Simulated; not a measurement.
# Sr2TiO4, r2SCAN +U: a self-consistent calculation at fixed positions

Program: an electronic-structure code (development build), plane waves with its own PAW datasets. The cell matches entry 1517788 of the Crystallography Open Database, at 0.970 times its volume per atom.

## Input

Lengths are in Å, energies in eV and positions fractional. Keys for the starting density, mixing and convergence are left out.

```yaml
crystal:
  lattice:
    - [-1.92240294, 1.92240294, 6.23642562]
    - [1.92240294, -1.92240294, 6.23642562]
    - [1.92240294, 1.92240294, -6.23642562]
  atoms:
    - { symbol: Sr, position: [0.355, 0.355, 0.0] }
    - { symbol: Sr, position: [0.645, 0.645, 0.0] }
    - { symbol: Ti, position: [0.0, 0.0, 0.0] }
    - { symbol: O, position: [0.5, 0.0, 0.5] }
    - { symbol: O, position: [0.0, 0.5, 0.5] }
    - { symbol: O, position: [0.152, 0.152, 0.0] }
    - { symbol: O, position: [0.848, 0.848, 0.0] }
kpoints:
  mp_grid: { grid: [5, 5, 7], shift: [0.5, 0.5, 0.5] }
magnetization:
  spin_polarized: true
scf:
  occupations: { method: methfessel_paxton, width: 0.0838 }
hamiltonian:
  pseudopotentials: { kind: paw }
  xc: r2scan
  hubbard:
    projectors: all-electron-ortho-atomic
    sites: [{ species: Ti, l: d, u: 5.9, j: 0.67 }]
basis:
  ecutwfc: 500
```

## Result

- Free energy: -11897.3218 eV per cell, -1699.6174 eV per atom (its zero depends on the PAW datasets)
- Energy extrapolated to zero smearing: -11897.3218 eV per cell
- Valence electrons: 56
- k-points at the start of the run: 54
- Spin: collinear, with every site's spin moment under 0.01 μB

Electrons near each atom are the smooth valence density's integral over a sphere (radii in Å: Sr 1.40, Ti 1.40, O 0.95). The spheres may overlap, only waves up to 11 Å⁻¹ are summed, and the values aren't ionic charges.

| Atom | Electrons |
|---|---|
| Sr 1 | 8.10 |
| Sr 2 | 8.10 |
| Ti 3 | 12.36 |
| O 4 | 5.87 |
| O 5 | 5.87 |
| O 6 | 5.75 |
| O 7 | 5.75 |

Eigenvalues of the Hubbard occupation matrices (spin up; spin down):

- Ti 3 3d: 0.15 0.16 0.16 0.29 0.31; 0.15 0.16 0.16 0.29 0.31

Long-wave Fourier components of the smooth valence density, as its integral over the cell times exp(-iG·r), in electrons:

| h k l | d, Å | Re | Im |
|---|---|---|---|
| 1 1 -1 | 6.236 | 13.9 | 0.00 |
| 1 0 -1 | 3.674 | 6.98 | 0.00 |
| 0 1 0 | 3.674 | 6.98 | 0.00 |
| 0 1 -1 | 3.674 | 6.98 | 0.00 |
| 1 0 0 | 3.674 | 6.98 | 0.00 |
| 2 2 -2 | 3.118 | 0.69 | 0.00 |
| 2 1 -2 | 2.823 | 6.14 | 0.00 |
| 1 2 -2 | 2.823 | 6.14 | 0.00 |
| 2 1 -1 | 2.823 | 6.14 | 0.00 |
| 1 2 -1 | 2.823 | 6.14 | 0.00 |
| 0 0 1 | 2.719 | 14.8 | 0.00 |
| 1 -1 0 | 2.719 | 14.8 | 0.00 |
| 2 0 -1 | 2.492 | -6.45 | 0.00 |
| 0 2 -1 | 2.492 | -6.45 | 0.00 |

This state isn't known to be the ground state.
